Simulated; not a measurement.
# O2Rb2Hg, a composed functional: a self-consistent calculation at fixed positions

Program: an electronic-structure code (development build), plane waves with its own PAW datasets. The cell is strained, with displaced atoms. It was generated, and needn't be a real material.

## Input

Lengths are in Å, energies in eV and positions fractional. Keys for the starting density, mixing and convergence are left out.

```yaml
crystal:
  lattice:
    - [0.02339, 4.116643, 0.013079]
    - [4.142478, 0.02339, 0.038986]
    - [2.01596, 2.047548, -7.03495]
  atoms:
    - { symbol: O, position: [0.148899, 0.154019, 0.729885] }
    - { symbol: O, position: [0.863093, 0.830664, 0.244866] }
    - { symbol: Rb, position: [0.306756, 0.263406, 0.334421] }
    - { symbol: Rb, position: [0.653861, 0.690977, 0.659084] }
    - { symbol: Hg, position: [0.058506, 0.034893, 0.991576] }
kpoints:
  mp_grid: { grid: [5, 5, 3], shift: [0.0, 0.0, 0.5] }
magnetization:
  spin_polarized: false
scf:
  occupations: { method: fermi_dirac, width: 0.022 }
  lower_state_search: "off"
hamiltonian:
  pseudopotentials: { kind: paw }
  xc: { exchange: r2scan, correlation: pbesol }
basis:
  ecutwfc: 500
```

## Result

- Free energy: -21551.0218 eV per cell, -4310.2044 eV per atom (its zero depends on the PAW datasets)
- Energy extrapolated to zero smearing: -21551.0218 eV per cell
- Valence electrons: 50
- k-points at the start of the run: 38
- Spin: not polarised

Electrons near each atom are the smooth valence density's integral over a sphere (radii in Å: O 0.95, Rb 1.40, Hg 1.40). The spheres may overlap, only waves up to 11 Å⁻¹ are summed, and the values aren't ionic charges.

| Atom | Electrons |
|---|---|
| O 1 | 5.73 |
| O 2 | 5.72 |
| Rb 3 | 7.50 |
| Rb 4 | 7.49 |
| Hg 5 | 19.27 |

Long-wave Fourier components of the smooth valence density, as the integral over the cell of the density times exp(-iG·r), in electrons:

| h k l | d, Å | Re | Im |
|---|---|---|---|
| 0 0 1 | 7.060 | 9.59 | 0.74 |
| 0 1 0 | 3.995 | 17.8 | -3.39 |
| 1 0 0 | 3.958 | 15.5 | -6.29 |
| 0 1 1 | 3.954 | 15.6 | -2.67 |
| 1 0 1 | 3.945 | 16.5 | -5.14 |
| 0 0 2 | 3.530 | -0.73 | -0.34 |
| 0 1 -1 | 3.139 | 12.5 | -2.22 |
| 1 0 -1 | 3.108 | 12.8 | -3.48 |
| 1 0 2 | 3.089 | 14.4 | -2.70 |
| 0 1 2 | 3.081 | 15.4 | -1.08 |
| 1 1 1 | 2.936 | 26.4 | -3.30 |
| 1 -1 0 | 2.903 | 28.5 | -2.70 |
| 1 1 0 | 2.728 | 1.16 | -7.84 |
| 1 1 2 | 2.694 | 10.3 | -5.40 |

This state isn't known to be the ground state.
